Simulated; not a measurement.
# RbBi4As3, PBE: a self-consistent calculation at fixed positions

Program: an electronic-structure code (development build), plane waves with its own PAW datasets. The cell is a known structure type with other elements put in, then strained and with its atoms displaced. It was generated, and needn't be a real material.

## Input

Lengths are in Å, energies in eV and positions fractional. Keys for the starting density, mixing and convergence are left out.

```yaml
crystal:
  lattice:
    - [4.772979, 0.100554, -0.016947]
    - [-2.299407, 4.090171, -0.012552]
    - [-2.404098, 1.263062, 12.80702]
  atoms:
    - { symbol: Rb, position: [0.514341, 0.532617, 0.498567] }
    - { symbol: Bi, position: [0.090808, 0.948964, 0.259614] }
    - { symbol: Bi, position: [0.918142, 0.078347, 0.74414] }
    - { symbol: Bi, position: [0.308251, 0.653431, 0.903937] }
    - { symbol: Bi, position: [0.724372, 0.277478, 0.093089] }
    - { symbol: As, position: [0.238034, 0.790337, 0.69936] }
    - { symbol: As, position: [0.772335, 0.286899, 0.290803] }
    - { symbol: As, position: [0.010931, 0.040568, 0.987184] }
kpoints:
  mp_grid: { grid: [4, 5, 2], shift: [0.0, 0.5, 0.0] }
magnetization:
  spin_polarized: false
scf:
  occupations: { method: fermi_dirac }
  lower_state_search: "off"
hamiltonian:
  pseudopotentials: { kind: paw }
  xc: pbe
basis:
  ecutwfc: 420
```

## Result

- Free energy: -67419.8669 eV per cell, -8427.4834 eV per atom (its zero depends on the PAW datasets)
- Energy extrapolated to zero smearing: -67419.7712 eV per cell
- Valence electrons: 114
- k-points at the start of the run: 22
- Spin: not polarised

Electrons near each atom are the smooth valence density's integral over a sphere (radii in Å: Rb 1.40, Bi 1.40, As 1.40). The spheres may overlap, only waves up to 11 Å⁻¹ are summed, and the values aren't ionic charges.

| Atom | Electrons |
|---|---|
| Rb 1 | 7.46 |
| Bi 2 | 12.86 |
| Bi 3 | 12.85 |
| Bi 4 | 12.90 |
| Bi 5 | 12.91 |
| As 6 | 14.10 |
| As 7 | 14.14 |
| As 8 | 13.96 |

Long-wave Fourier components of the smooth valence density, as its integral over the cell times exp(-iG·r), in electrons:

| h k l | d, Å | Re | Im |
|---|---|---|---|
| 0 0 1 | 12.805 | 20.2 | 1.08 |
| 0 0 2 | 6.402 | -17.9 | 1.65 |
| 0 0 3 | 4.268 | 22.9 | 4.15 |
| 1 0 0 | 4.179 | 21.3 | -0.35 |
| 1 0 -1 | 4.122 | -11.7 | 0.77 |
| 0 1 0 | 4.118 | 17.5 | -5.20 |
| 1 -1 -1 | 4.037 | 19.9 | 4.55 |
| 0 1 1 | 4.036 | -14.6 | -2.88 |
| 1 -1 0 | 3.971 | -9.32 | 3.58 |
| 1 0 1 | 3.840 | 33.6 | -0.49 |
| 0 1 -1 | 3.814 | 32.6 | -9.37 |
| 1 -1 -2 | 3.740 | 29.1 | 1.03 |
| 1 0 -2 | 3.709 | -20.1 | -0.62 |
| 0 1 2 | 3.628 | -18.2 | -4.65 |

This state isn't known to be the ground state.
